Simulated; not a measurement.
# CuNiSb2, PBE with spin-orbit coupling: a self-consistent calculation at fixed positions

Program: an electronic-structure code (development build), plane waves with its own PAW datasets. The cell is strained, with displaced atoms. It was generated, and needn't be a real material.

## Input

Lengths are in Å, energies in eV and positions fractional. Keys for the starting density, mixing and convergence are left out.

```yaml
crystal:
  lattice:
    - [4.086874, -0.007887, -0.101161]
    - [-2.050267, 3.762481, 0.109327]
    - [-0.128311, 0.08604, 5.170366]
  atoms:
    - { symbol: Cu, position: [0.989247, 0.989122, 0.003116] }
    - { symbol: Ni, position: [0.992602, 0.987826, 0.499259] }
    - { symbol: Sb, position: [0.349178, 0.686528, 0.269065] }
    - { symbol: Sb, position: [0.675664, 0.331092, 0.723418] }
kpoints:
  mp_grid: { grid: [5, 5, 4], shift: [0.5, 0.0, 0.0] }
magnetization:
  noncollinear: true
  spin_orbit: true
scf:
  occupations: { method: cold, width: 0.0405 }
hamiltonian:
  pseudopotentials: { kind: paw_fr }
  xc: pbe
basis:
  ecutwfc: 420
```

## Result

- Free energy: -25439.7298 eV per cell, -6359.9324 eV per atom (its zero depends on the PAW datasets)
- Energy extrapolated to zero smearing: -25439.7296 eV per cell
- Valence electrons: 67
- k-points at the start of the run: 51
- Spin: spinor wavefunctions, with every site's spin moment under 0.01 μB

Electrons near each atom are the smooth valence density's integral over a sphere (radii in Å: Cu 1.40, Ni 1.38, Sb 1.40). The spheres may overlap, only waves up to 11 Å⁻¹ are summed, and the values aren't ionic charges.

| Atom | Electrons |
|---|---|
| Cu 1 | 18.55 |
| Ni 2 | 17.72 |
| Sb 3 | 13.08 |
| Sb 4 | 13.06 |

Long-wave Fourier components of the smooth valence density, as the integral over the cell of the density times exp(-iG·r), in electrons:

| h k l | d, Å | Re | Im |
|---|---|---|---|
| 0 0 1 | 5.164 | -2.53 | -0.50 |
| 0 1 0 | 3.757 | 21.6 | 2.74 |
| 1 -1 0 | 3.591 | 19.4 | -0.20 |
| 1 0 0 | 3.584 | 19.8 | 2.56 |
| 0 1 1 | 3.086 | 18.2 | -0.95 |
| 1 -1 -1 | 3.033 | -12.5 | 1.38 |
| 0 1 -1 | 2.993 | -13.6 | 1.44 |
| 1 0 -1 | 2.984 | 17.0 | -0.94 |
| 1 0 1 | 2.906 | -12.3 | 0.71 |
| 1 -1 1 | 2.870 | 16.4 | 0.06 |
| 0 0 2 | 2.582 | 11.2 | -1.12 |
| 0 1 2 | 2.160 | 25.3 | 1.30 |
| 1 -1 -2 | 2.157 | 32.8 | -0.65 |
| 1 -2 0 | 2.137 | 35.4 | -1.59 |

This state isn't known to be the ground state.
